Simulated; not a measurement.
# Si2CdP4, a composed functional: a self-consistent calculation at fixed positions

Program: an electronic-structure code (development build), plane waves with its own PAW datasets. The cell is a crystal's, with a point defect. It was generated, and needn't be a real material.

## Input

Lengths are in Å, energies in eV and positions fractional. Keys for the starting density, mixing and convergence are left out.

```yaml
crystal:
  lattice:
    - [-0.045001, 5.772666, -0.072229]
    - [5.792407, -0.045001, 0.041314]
    - [2.834949, 2.931587, -5.43914]
  atoms:
    - { symbol: Si, position: [0.486433, 0.427938, 0.050777] }
    - { symbol: Si, position: [0.233736, 0.733346, 0.523007] }
    - { symbol: Cd, position: [0.758951, 0.264104, 0.495821] }
    - { symbol: P, position: [0.394555, 0.376462, 0.745228] }
    - { symbol: P, position: [0.64092, 0.154235, 0.210774] }
    - { symbol: P, position: [0.839721, 0.823344, 0.773659] }
    - { symbol: P, position: [0.163679, 0.598125, 0.246605] }
kpoints:
  mp_grid: { grid: [4, 4, 4], shift: [0.5, 0.0, 0.5] }
magnetization:
  spin_polarized: false
scf:
  occupations: { method: fermi_dirac, width: 0.078 }
  lower_state_search: "off"
hamiltonian:
  pseudopotentials: { kind: paw }
  xc: { exchange: b88, correlation: lyp }
basis:
  ecutwfc: 420
```

## Result

- Free energy: -12585.7233 eV per cell, -1797.9605 eV per atom (its zero depends on the PAW datasets)
- Energy extrapolated to zero smearing: -12585.6782 eV per cell
- Valence electrons: 48
- k-points at the start of the run: 32
- Spin: not polarised

Electrons near each atom are the smooth valence density's integral over a sphere (radii in Å: Si 1.40, Cd 1.40, P 1.39). The spheres may overlap, only waves up to 11 Å⁻¹ are summed, and the values aren't ionic charges.

| Atom | Electrons |
|---|---|
| Si 1 | 3.74 |
| Si 2 | 3.07 |
| Cd 3 | 18.96 |
| P 4 | 4.37 |
| P 5 | 4.60 |
| P 6 | 4.30 |
| P 7 | 4.49 |

Long-wave Fourier components of the smooth valence density, as its integral over the cell times exp(-iG·r), in electrons:

| h k l | d, Å | Re | Im |
|---|---|---|---|
| 0 0 1 | 5.422 | -16.0 | -0.90 |
| 1 0 1 | 5.148 | -4.10 | -13.5 |
| 0 1 0 | 5.138 | -5.82 | -15.9 |
| 0 1 1 | 5.079 | -2.14 | 14.1 |
| 1 0 0 | 5.043 | -2.50 | 14.9 |
| 1 -1 0 | 4.120 | -15.8 | -0.95 |
| 1 1 1 | 4.057 | -15.3 | 1.11 |
| 1 -1 1 | 3.325 | 17.4 | 8.10 |
| 1 1 2 | 3.260 | 17.4 | -9.87 |
| 1 -1 -1 | 3.237 | 15.2 | -7.88 |
| 1 1 0 | 3.236 | 16.2 | 6.80 |
| 1 0 2 | 3.098 | -0.29 | 14.2 |
| 0 1 -1 | 3.086 | 2.33 | 11.7 |
| 0 1 2 | 3.047 | -1.41 | -12.5 |

This state isn't known to be the ground state.
